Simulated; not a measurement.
# Ag6S8P2, r2SCAN: a self-consistent calculation at fixed positions

Program: an electronic-structure code (development build), plane waves with its own PAW datasets. The cell is strained, with displaced atoms. It was generated, and needn't be a real material. It carries a charge of +1 e.

## Input

Lengths are in Å, energies in eV and positions fractional. Keys for the starting density, mixing and convergence are left out.

```yaml
crystal:
  lattice:
    - [7.550926, 0.002314, 0.029479]
    - [0.002076, 6.870005, 0.029492]
    - [0.025077, 0.027963, 6.52132]
  atoms:
    - { symbol: Ag, position: [0.487048, 0.652494, 0.401443] }
    - { symbol: Ag, position: [0.983406, 0.328737, 0.879542] }
    - { symbol: Ag, position: [0.756733, 0.195837, 0.426868] }
    - { symbol: Ag, position: [0.739337, 0.792865, 0.931973] }
    - { symbol: Ag, position: [0.237254, 0.194957, 0.447129] }
    - { symbol: Ag, position: [0.264973, 0.817404, 0.917002] }
    - { symbol: S, position: [0.777648, 0.838482, 0.335983] }
    - { symbol: S, position: [0.705568, 0.162627, 0.788559] }
    - { symbol: S, position: [0.21056, 0.839672, 0.319758] }
    - { symbol: S, position: [0.283348, 0.160108, 0.806378] }
    - { symbol: S, position: [0.008373, 0.704806, 0.735478] }
    - { symbol: S, position: [0.48751, 0.316442, 0.241886] }
    - { symbol: S, position: [0.994341, 0.442654, 0.271545] }
    - { symbol: S, position: [0.474728, 0.612751, 0.793328] }
    - { symbol: P, position: [0.019199, 0.700555, 0.408163] }
    - { symbol: P, position: [0.515456, 0.31368, 0.903036] }
kpoints:
  mp_grid: { grid: [3, 3, 3], shift: [0.0, 0.0, 0.0] }
magnetization:
  spin_polarized: false
scf:
  occupations: { method: fermi_dirac }
  lower_state_search: "off"
hamiltonian:
  pseudopotentials: { kind: paw }
  xc: r2scan
total_charge: 1
basis:
  ecutwfc: 500
```

## Result

- Free energy: -54398.6023 eV per cell, -3399.9126 eV per atom (its zero depends on the PAW datasets)
- Energy extrapolated to zero smearing: -54398.5113 eV per cell
- Valence electrons: 171
- k-points at the start of the run: 14
- Spin: not polarised

Electrons near each atom are the smooth valence density's integral over a sphere (radii in Å: Ag 1.40, S 1.32, P 1.39). The spheres may overlap, only waves up to 11 Å⁻¹ are summed, and the values aren't ionic charges.

| Atom | Electrons |
|---|---|
| Ag 1 | 18.01 |
| Ag 2 | 17.95 |
| Ag 3 | 18.06 |
| Ag 4 | 17.97 |
| Ag 5 | 18.06 |
| Ag 6 | 18.20 |
| S 7 | 5.42 |
| S 8 | 5.67 |
| S 9 | 5.78 |
| S 10 | 5.48 |
| S 11 | 5.45 |
| S 12 | 5.38 |
| S 13 | 5.48 |
| S 14 | 5.47 |
| P 15 | 5.85 |
| P 16 | 5.23 |

Long-wave Fourier components of the smooth valence density, as the integral over the cell of the density times exp(-iG·r), in electrons:

| h k l | d, Å | Re | Im |
|---|---|---|---|
| 1 0 0 | 7.551 | -0.97 | -0.94 |
| 0 1 0 | 6.870 | 1.03 | 0.68 |
| 0 0 1 | 6.521 | -4.03 | 4.91 |
| 1 1 0 | 5.083 | 3.89 | -20.1 |
| 1 -1 0 | 5.080 | -1.45 | 16.3 |
| 1 0 1 | 4.954 | 12.9 | 14.5 |
| 1 0 -1 | 4.917 | 9.94 | -8.11 |
| 0 1 1 | 4.750 | -3.22 | 25.8 |
| 0 1 -1 | 4.709 | 3.82 | 20.6 |
| 1 1 1 | 4.032 | -6.34 | -11.1 |
| 1 -1 -1 | 4.010 | -10.1 | 5.73 |
| 1 -1 1 | 4.005 | -11.0 | -9.66 |
| 1 1 -1 | 3.987 | -17.0 | 3.51 |
| 2 0 0 | 3.775 | -23.0 | 4.56 |

This state isn't known to be the ground state.
